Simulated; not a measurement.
# Rb2H4CaNaF6P, a composed functional: a self-consistent calculation at fixed positions

Program: an electronic-structure code (development build), plane waves with its own PAW datasets. The cell is a stack of two films. It was generated, and needn't be a real material.

## Input

Lengths are in Å, energies in eV and positions fractional. Keys for the starting density, mixing and convergence are left out.

```yaml
crystal:
  lattice:
    - [4.984238, 0.003314, -0.020606]
    - [0.003314, 4.960077, -0.012386]
    - [-0.047516, -0.028562, 11.508202]
  atoms:
    - { symbol: Rb, position: [0.168756, 0.593499, 0.081726] }
    - { symbol: Rb, position: [0.668915, 0.090058, 0.297439] }
    - { symbol: H, position: [0.163841, 0.604372, 0.287602] }
    - { symbol: H, position: [0.664919, 0.090997, 0.083378] }
    - { symbol: Ca, position: [0.167917, 0.604711, 0.455223] }
    - { symbol: H, position: [0.663773, 0.590597, 0.45987] }
    - { symbol: H, position: [0.159829, 0.085459, 0.460108] }
    - { symbol: Na, position: [0.885359, 0.758299, 0.66223] }
    - { symbol: F, position: [0.188247, 0.466972, 0.661081] }
    - { symbol: F, position: [0.383149, 0.264889, 0.821931] }
    - { symbol: F, position: [0.589716, 0.057769, 0.662308] }
    - { symbol: F, position: [0.887216, 0.755891, 0.90037] }
    - { symbol: F, position: [0.594944, 0.460054, 0.659324] }
    - { symbol: F, position: [0.187725, 0.046755, 0.659211] }
    - { symbol: P, position: [0.390122, 0.252788, 0.661247] }
kpoints:
  mp_grid: { grid: [4, 4, 2], shift: [0.0, 0.5, 0.0] }
magnetization:
  spin_polarized: false
scf:
  occupations: { method: fermi_dirac }
  lower_state_search: "off"
hamiltonian:
  pseudopotentials: { kind: paw }
  xc: { exchange: { rpbe: 0.73, b88: 0.27 }, correlation: lyp }
basis:
  ecutwfc: 420
```

## Result

- Free energy: -15550.7210 eV per cell, -1036.7147 eV per atom (its zero depends on the PAW datasets)
- Energy extrapolated to zero smearing: -15550.6242 eV per cell
- Valence electrons: 88
- k-points at the start of the run: 16
- Spin: not polarised

Electrons near each atom are the smooth valence density's integral over a sphere (radii in Å: Rb 1.40, H 0.66, Ca 1.40, Na 1.40, F 0.96, P 1.39). The spheres may overlap, only waves up to 11 Å⁻¹ are summed, and the values aren't ionic charges.

| Atom | Electrons |
|---|---|
| Rb 1 | 7.45 |
| Rb 2 | 7.46 |
| H 3 | 0.70 |
| H 4 | 0.56 |
| Ca 5 | 8.47 |
| H 6 | 0.64 |
| H 7 | 0.63 |
| Na 8 | 8.64 |
| F 9 | 7.00 |
| F 10 | 6.69 |
| F 11 | 7.06 |
| F 12 | 6.59 |
| F 13 | 7.01 |
| F 14 | 7.02 |
| P 15 | 13.80 |

Long-wave Fourier components of the smooth valence density, as its integral over the cell times exp(-iG·r), in electrons:

| h k l | d, Å | Re | Im |
|---|---|---|---|
| 0 0 1 | 11.508 | -18.2 | 28.2 |
| 0 0 2 | 5.754 | -12.1 | -18.8 |
| 1 0 0 | 4.984 | 1.62 | -8.23 |
| 0 1 0 | 4.960 | -6.28 | 2.72 |
| 1 0 -1 | 4.587 | -0.18 | 6.41 |
| 0 1 -1 | 4.563 | -3.31 | 3.53 |
| 1 0 1 | 4.560 | 5.44 | 0.19 |
| 0 1 1 | 4.547 | 4.31 | 1.96 |
| 0 0 3 | 3.836 | 24.4 | -0.12 |
| 1 0 -2 | 3.783 | 14.7 | -7.06 |
| 0 1 -2 | 3.766 | -7.52 | 10.3 |
| 1 0 2 | 3.752 | 6.18 | -4.45 |
| 0 1 2 | 3.748 | -10.3 | 14.9 |
| 1 1 0 | 3.518 | -11.9 | 34.5 |

This state isn't known to be the ground state.
